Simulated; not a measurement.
# S4GaTlCdPb2Ag2Br2O2, r2SCAN: a self-consistent calculation at fixed positions

Program: an electronic-structure code (development build), plane waves with its own PAW datasets. The cell is a stack of two films. It was generated, and needn't be a real material.

## Input

Lengths are in Å, energies in eV and positions fractional. Keys for the starting density, mixing and convergence are left out.

```yaml
crystal:
  lattice:
    - [4.007965, 0.003652, 0.013332]
    - [0.011009, 12.031103, 0.02434]
    - [0.026545, 0.016076, 7.82885]
  atoms:
    - { symbol: S, position: [0.91474, 0.273648, 0.400153] }
    - { symbol: S, position: [0.894123, 0.026535, 0.06831] }
    - { symbol: Ga, position: [0.941409, 0.232462, 0.06309] }
    - { symbol: Tl, position: [0.902214, 0.746962, 0.072746] }
    - { symbol: Cd, position: [0.923163, 0.465751, 0.376363] }
    - { symbol: S, position: [0.430908, 0.863834, 0.23405] }
    - { symbol: S, position: [0.907046, 0.549445, 0.080478] }
    - { symbol: Pb, position: [0.169729, 0.949764, 0.869096] }
    - { symbol: Pb, position: [0.65054, 0.184543, 0.61887] }
    - { symbol: Ag, position: [0.156394, 0.41462, 0.876538] }
    - { symbol: Ag, position: [0.628831, 0.740895, 0.593207] }
    - { symbol: Br, position: [0.136828, 0.683947, 0.857371] }
    - { symbol: Br, position: [0.654957, 0.482813, 0.616506] }
    - { symbol: O, position: [0.10659, 0.086222, 0.630946] }
    - { symbol: O, position: [0.636822, 0.080923, 0.875643] }
kpoints:
  mp_grid: { grid: [5, 2, 3], shift: [0.0, 0.0, 0.0] }
magnetization:
  spin_polarized: false
scf:
  occupations: { method: fermi_dirac }
  lower_state_search: "off"
hamiltonian:
  pseudopotentials: { kind: paw }
  xc: r2scan
basis:
  ecutwfc: 500
```

## Result

- Free energy: -72900.9459 eV per cell, -4860.0631 eV per atom (its zero depends on the PAW datasets)
- Energy extrapolated to zero smearing: -72900.9004 eV per cell
- Valence electrons: 162
- k-points at the start of the run: 16
- Spin: not polarised

Electrons near each atom are the smooth valence density's integral over a sphere (radii in Å: S 1.32, Ga 1.40, Tl 1.40, Cd 1.40, Pb 1.40, Ag 1.40, Br 1.40, O 0.95). The spheres may overlap, only waves up to 11 Å⁻¹ are summed, and the values aren't ionic charges.

| Atom | Electrons |
|---|---|
| S 1 | 5.56 |
| S 2 | 5.65 |
| Ga 3 | 11.63 |
| Tl 4 | 11.78 |
| Cd 5 | 19.11 |
| S 6 | 5.08 |
| S 7 | 5.47 |
| Pb 8 | 12.27 |
| Pb 9 | 12.09 |
| Ag 10 | 17.91 |
| Ag 11 | 17.76 |
| Br 12 | 6.69 |
| Br 13 | 6.40 |
| O 14 | 5.55 |
| O 15 | 5.55 |

Long-wave Fourier components of the smooth valence density, as its integral over the cell times exp(-iG·r), in electrons:

| h k l | d, Å | Re | Im |
|---|---|---|---|
| 0 1 0 | 12.031 | -12.6 | -4.58 |
| 0 0 1 | 7.829 | 10.6 | 20.9 |
| 0 1 1 | 6.574 | 12.9 | 12.3 |
| 0 1 -1 | 6.550 | 11.3 | -10.7 |
| 0 2 0 | 6.016 | -2.54 | 4.95 |
| 0 2 1 | 4.779 | 12.9 | 6.54 |
| 0 2 -1 | 4.761 | -2.80 | 6.93 |
| 0 3 0 | 4.010 | -16.2 | -33.2 |
| 1 0 0 | 4.008 | 34.8 | 19.3 |
| 0 0 2 | 3.914 | 19.7 | -0.72 |
| 1 1 0 | 3.804 | -18.6 | -20.5 |
| 1 -1 0 | 3.800 | -16.5 | 11.9 |
| 0 1 2 | 3.727 | 9.90 | -21.9 |
| 0 1 -2 | 3.718 | -15.7 | 18.7 |

This state isn't known to be the ground state.
